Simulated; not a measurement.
# Li2CuO2, PBE +U: a self-consistent calculation at fixed positions

Program: an electronic-structure code (development build), plane waves with its own PAW datasets. The cell is disordered. It was generated, and needn't be a real material.

## Input

Lengths are in Å, energies in eV and positions fractional. Keys for the starting density, mixing and convergence are left out.

```yaml
crystal:
  lattice:
    - [3.699193, 0.041217, -0.61563]
    - [0.468873, 3.919482, 0.130719]
    - [-0.984571, 0.435311, 3.95829]
  atoms:
    - { symbol: Li, position: [0.611767, 0.848596, 0.229271] }
    - { symbol: Li, position: [0.194338, 0.399621, 0.207473] }
    - { symbol: Cu, position: [0.533582, 0.403707, 0.821625] }
    - { symbol: O, position: [0.199569, 0.89073, 0.518458] }
    - { symbol: O, position: [0.984459, 0.948298, 0.975538] }
kpoints:
  mp_grid: { grid: [5, 5, 5], shift: [0.0, 0.0, 0.5] }
magnetization:
  spin_polarized: true
  magnetic_field: -9.77
scf:
  occupations: { method: methfessel_paxton, width: 0.1203 }
hamiltonian:
  pseudopotentials: { kind: paw }
  xc: pbe
  hubbard: { projectors: atomic, sites: [{ species: Cu, l: d, u_eff: 2.41 }] }
basis:
  ecutwfc: 420
```

## Result

- Free energy: -8166.2459 eV per cell, -1633.2492 eV per atom (its zero depends on the PAW datasets)
- Energy extrapolated to zero smearing: -8166.2456 eV per cell
- Valence electrons: 37
- k-points at the start of the run: 63
- Spin: collinear, with every site's spin moment under 0.01 μB

Electrons near each atom are the smooth valence density's integral over a sphere (radii in Å: Li 1.40, Cu 1.40, O 0.95). The spheres may overlap, only waves up to 11 Å⁻¹ are summed, and the values aren't ionic charges.

| Atom | Electrons |
|---|---|
| Li 1 | 3.11 |
| Li 2 | 3.02 |
| Cu 3 | 18.36 |
| O 4 | 5.42 |
| O 5 | 5.43 |

Eigenvalues of the Hubbard occupation matrices (spin up; spin down):

- Cu 3 3d: 0.95 0.99 1.00 1.00 1.00; 0.95 0.99 1.00 1.00 1.00

Long-wave Fourier components of the smooth valence density, as its integral over the cell times exp(-iG·r), in electrons:

| h k l | d, Å | Re | Im |
|---|---|---|---|
| 0 1 0 | 3.861 | -4.86 | -3.76 |
| 0 0 1 | 3.714 | 7.69 | 11.6 |
| 1 0 0 | 3.390 | -9.54 | -1.42 |
| 1 0 -1 | 3.263 | -0.39 | 17.5 |
| 0 1 1 | 2.942 | 2.57 | -14.3 |
| 1 1 0 | 2.812 | 17.2 | 5.43 |
| 1 1 -1 | 2.521 | 9.13 | -8.97 |
| 0 1 -1 | 2.473 | -11.1 | 4.03 |
| 1 -1 -1 | 2.464 | -3.34 | -8.91 |
| 1 -1 0 | 2.346 | 11.6 | -10.3 |
| 1 0 1 | 2.108 | -5.34 | -5.11 |
| 1 1 1 | 2.039 | 0.77 | 17.9 |
| 1 0 -2 | 2.017 | 14.5 | 4.34 |
| 0 2 0 | 1.931 | 6.60 | 17.6 |

This state isn't known to be the ground state.
